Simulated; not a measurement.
# CeKS2, r2SCAN: a self-consistent calculation at fixed positions

Program: an electronic-structure code (development build), plane waves with its own PAW datasets. The cell is a known structure type with other elements put in, then strained and with its atoms displaced. It was generated, and needn't be a real material.

## Input

Lengths are in Å, energies in eV and positions fractional. Keys for the starting density, mixing and convergence are left out.

```yaml
crystal:
  lattice:
    - [3.802985, -0.0334, 0.008981]
    - [-1.894555, 1.163811, 7.37757]
    - [1.930418, -3.427397, -0.0003]
  atoms:
    - { symbol: Ce, position: [0.535402, 0.484308, 0.50982], spin: 1.0 }
    - { symbol: K, position: [0.957916, 0.949399, 0.008431] }
    - { symbol: S, position: [0.277843, 0.707663, 0.275065] }
    - { symbol: S, position: [0.677143, 0.261025, 0.774194] }
kpoints:
  mp_grid: { grid: [6, 3, 5], shift: [0.0, 0.0, 0.5] }
magnetization:
  spin_polarized: true
scf:
  occupations: { method: cold, width: 0.0431 }
hamiltonian:
  pseudopotentials: { kind: paw }
  xc: r2scan
basis:
  ecutwfc: 500
```

## Result

- Free energy: -9951.1157 eV per cell, -2487.7789 eV per atom (its zero depends on the PAW datasets)
- Energy extrapolated to zero smearing: -9951.1162 eV per cell
- Valence electrons: 33
- k-points at the start of the run: 46
- Spin: collinear
- Total spin moment of the cell: about 1.0 μB

Electrons near each atom are the smooth valence density's integral over a sphere (radii in Å: Ce 1.40, K 1.40, S 1.32). The spheres may overlap, only waves up to 11 Å⁻¹ are summed, and the values aren't ionic charges. The spin moments are the program's own, from other spheres that don't overlap.

| Atom | Electrons | Spin moment, μB |
|---|---|---|
| Ce 1 | 9.45 | 0.89 |
| K 2 | 7.95 | 0.00 |
| S 3 | 5.53 | -0.02 |
| S 4 | 5.48 | -0.02 |

Long-wave Fourier components of the smooth valence density, as its integral over the cell times exp(-iG·r), in electrons:

| h k l | d, Å | Re | Im |
|---|---|---|---|
| 0 1 0 | 7.380 | -4.15 | 1.31 |
| 0 2 0 | 3.690 | 4.05 | 3.37 |
| 0 0 1 | 3.369 | 0.08 | 0.02 |
| 1 -1 1 | 3.307 | 3.54 | 1.11 |
| 1 0 0 | 3.264 | -1.79 | 2.32 |
| 0 1 -1 | 3.262 | 4.34 | 1.28 |
| 1 0 1 | 3.205 | 4.41 | -0.25 |
| 1 -1 0 | 3.155 | 4.86 | -2.12 |
| 0 1 1 | 2.900 | 14.2 | 1.14 |
| 1 -2 1 | 2.860 | 11.9 | -4.74 |
| 1 1 0 | 2.839 | 13.0 | 3.27 |
| 0 2 -1 | 2.706 | 1.29 | 2.42 |
| 1 1 1 | 2.673 | -0.36 | 2.93 |
| 1 -2 0 | 2.638 | 3.37 | -0.22 |

This state isn't known to be the ground state. An open f shell has many self-consistent states, and a run often ends in a higher one.
